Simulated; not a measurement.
# LiCs2OsB6, PBE0: a self-consistent calculation at fixed positions

Program: an electronic-structure code (development build), plane waves with its own PAW datasets. The cell is a known structure type with other elements put in, at an estimated volume. It was generated, and needn't be a real material.

## Input

Lengths are in Å, energies in eV and positions fractional. Keys for the starting density, mixing and convergence are left out.

```yaml
crystal:
  lattice:
    - [0.0, 4.078104, 4.078104]
    - [4.078104, 0.0, 4.078104]
    - [4.078104, 4.078104, 0.0]
  atoms:
    - { symbol: Li, position: [0.5, 0.5, 0.5] }
    - { symbol: Cs, position: [0.25, 0.25, 0.25] }
    - { symbol: Cs, position: [0.75, 0.75, 0.75] }
    - { symbol: Os, position: [0.0, 0.0, 0.0] }
    - { symbol: B, position: [0.767, 0.233, 0.233] }
    - { symbol: B, position: [0.233, 0.767, 0.233] }
    - { symbol: B, position: [0.233, 0.767, 0.767] }
    - { symbol: B, position: [0.767, 0.233, 0.767] }
    - { symbol: B, position: [0.233, 0.233, 0.767] }
    - { symbol: B, position: [0.767, 0.767, 0.233] }
kpoints:
  mp_grid: { grid: [2, 2, 2], shift: [0, 0, 0] }
magnetization:
  spin_polarized: false
scf:
  occupations: { method: fermi_dirac }
hamiltonian:
  pseudopotentials: { kind: paw }
  xc: pbe0
basis:
  ecutwfc: 420
```

## Result

The hybrid ran on the mesh above. Its free energy and density were then corrected to a 4×4×4 mesh, by adding the change that a PBE run showed between the two meshes.

- Free energy: -23853.3974 eV per cell, -2385.3397 eV per atom (its zero depends on the PAW datasets)
- Valence electrons: 55
- k-points at the start of the run: 3
- Spin: not polarised

Electrons near each atom are the smooth valence density's integral over a sphere (radii in Å: Li 1.40, Cs 1.40, Os 1.40, B 1.15). The spheres may overlap, only waves up to 11 Å⁻¹ are summed, and the values aren't ionic charges.

| Atom | Electrons |
|---|---|
| Li 1 | 3.77 |
| Cs 2 | 6.89 |
| Cs 3 | 6.89 |
| Os 4 | 16.62 |
| B 5 | 2.74 |
| B 6 | 2.74 |
| B 7 | 2.74 |
| B 8 | 2.74 |
| B 9 | 2.74 |
| B 10 | 2.74 |

Long-wave Fourier components of the smooth valence density, as its integral over the cell times exp(-iG·r), in electrons:

| h k l | d, Å | Re | Im |
|---|---|---|---|
| 0 0 1 | 4.709 | 11.3 | 0.00 |
| 0 1 0 | 4.709 | 11.3 | 0.00 |
| 1 0 0 | 4.709 | 11.3 | 0.00 |
| 1 1 1 | 4.709 | 11.3 | 0.00 |
| 0 1 1 | 4.078 | 8.32 | 0.00 |
| 1 0 1 | 4.078 | 8.32 | 0.00 |
| 1 1 0 | 4.078 | 8.32 | 0.00 |
| 1 2 1 | 2.884 | 13.9 | 0.00 |
| 2 1 1 | 2.884 | 13.9 | 0.00 |
| 0 1 -1 | 2.884 | 13.9 | 0.00 |
| 1 0 -1 | 2.884 | 13.9 | 0.00 |
| 1 1 2 | 2.884 | 13.9 | 0.00 |
| 1 -1 0 | 2.884 | 13.9 | 0.00 |
| 0 1 2 | 2.459 | 5.25 | 0.00 |

This state isn't known to be the ground state.
